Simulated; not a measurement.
# Tb2Dy4B4, a composed functional: a self-consistent calculation at fixed positions

Program: an electronic-structure code (development build), plane waves with its own PAW datasets. The cell is a known structure type with other elements put in, at an estimated volume. It was generated, and needn't be a real material.

## Input

Lengths are in Å, energies in eV and positions fractional. Keys for the starting density, mixing and convergence are left out.

```yaml
crystal:
  lattice:
    - [7.048696, 0.0, 0.0]
    - [0.0, 7.048696, 0.0]
    - [0.0, 0.0, 4.13798]
  atoms:
    - { symbol: Tb, position: [0.0, 0.0, 0.0] }
    - { symbol: Tb, position: [0.5, 0.5, 0.0] }
    - { symbol: Dy, position: [0.1782, 0.6782, 0.5] }
    - { symbol: Dy, position: [0.3218, 0.1782, 0.5] }
    - { symbol: Dy, position: [0.8218, 0.3218, 0.5] }
    - { symbol: Dy, position: [0.6782, 0.8218, 0.5] }
    - { symbol: B, position: [0.38163, 0.88163, 0.0] }
    - { symbol: B, position: [0.11837, 0.38163, 0.0] }
    - { symbol: B, position: [0.61837, 0.11837, 0.0] }
    - { symbol: B, position: [0.88163, 0.61837, 0.0] }
kpoints:
  mp_grid: { grid: [3, 3, 4], shift: [0.5, 0.5, 0.5] }
magnetization:
  spin_polarized: false
scf:
  occupations: { method: fermi_dirac }
  lower_state_search: "off"
hamiltonian:
  pseudopotentials: { kind: paw }
  xc: { exchange: { pbe: 0.11, rpw86: 0.89 }, correlation: pbe }
basis:
  ecutwfc: 420
```

## Result

- Free energy: -63264.4753 eV per cell, -6326.4475 eV per atom (its zero depends on the PAW datasets)
- Energy extrapolated to zero smearing: -63262.4850 eV per cell
- Valence electrons: 130
- k-points at the start of the run: 6
- Spin: not polarised

Electrons near each atom are the smooth valence density's integral over a sphere (radii in Å: Tb 1.40, Dy 1.40, B 1.15). The spheres may overlap, only waves up to 11 Å⁻¹ are summed, and the values aren't ionic charges.

| Atom | Electrons |
|---|---|
| Tb 1 | 16.98 |
| Tb 2 | 16.98 |
| Dy 3 | 17.91 |
| Dy 4 | 17.91 |
| Dy 5 | 17.91 |
| Dy 6 | 17.91 |
| B 7 | 2.42 |
| B 8 | 2.42 |
| B 9 | 2.42 |
| B 10 | 2.42 |

Long-wave Fourier components of the smooth valence density, as its integral over the cell times exp(-iG·r), in electrons:

| h k l | d, Å | Re | Im |
|---|---|---|---|
| 1 1 0 | 4.984 | 13.3 | 0.00 |
| 1 -1 0 | 4.984 | 13.3 | 0.00 |
| 0 0 1 | 4.138 | -24.3 | 0.00 |
| 0 2 0 | 3.524 | -8.36 | 0.00 |
| 2 0 0 | 3.524 | -8.36 | 0.00 |
| 1 1 1 | 3.184 | 31.0 | 0.00 |
| 1 1 -1 | 3.184 | 31.0 | 0.00 |
| 1 -1 1 | 3.184 | 31.0 | 0.00 |
| 1 -1 -1 | 3.184 | 31.0 | 0.00 |
| 1 2 0 | 3.152 | -32.8 | 0.00 |
| 1 -2 0 | 3.152 | 32.8 | 0.00 |
| 2 1 0 | 3.152 | 32.8 | 0.00 |
| 2 -1 0 | 3.152 | -32.8 | 0.00 |
| 0 2 1 | 2.683 | 50.3 | 0.00 |

This state isn't known to be the ground state.
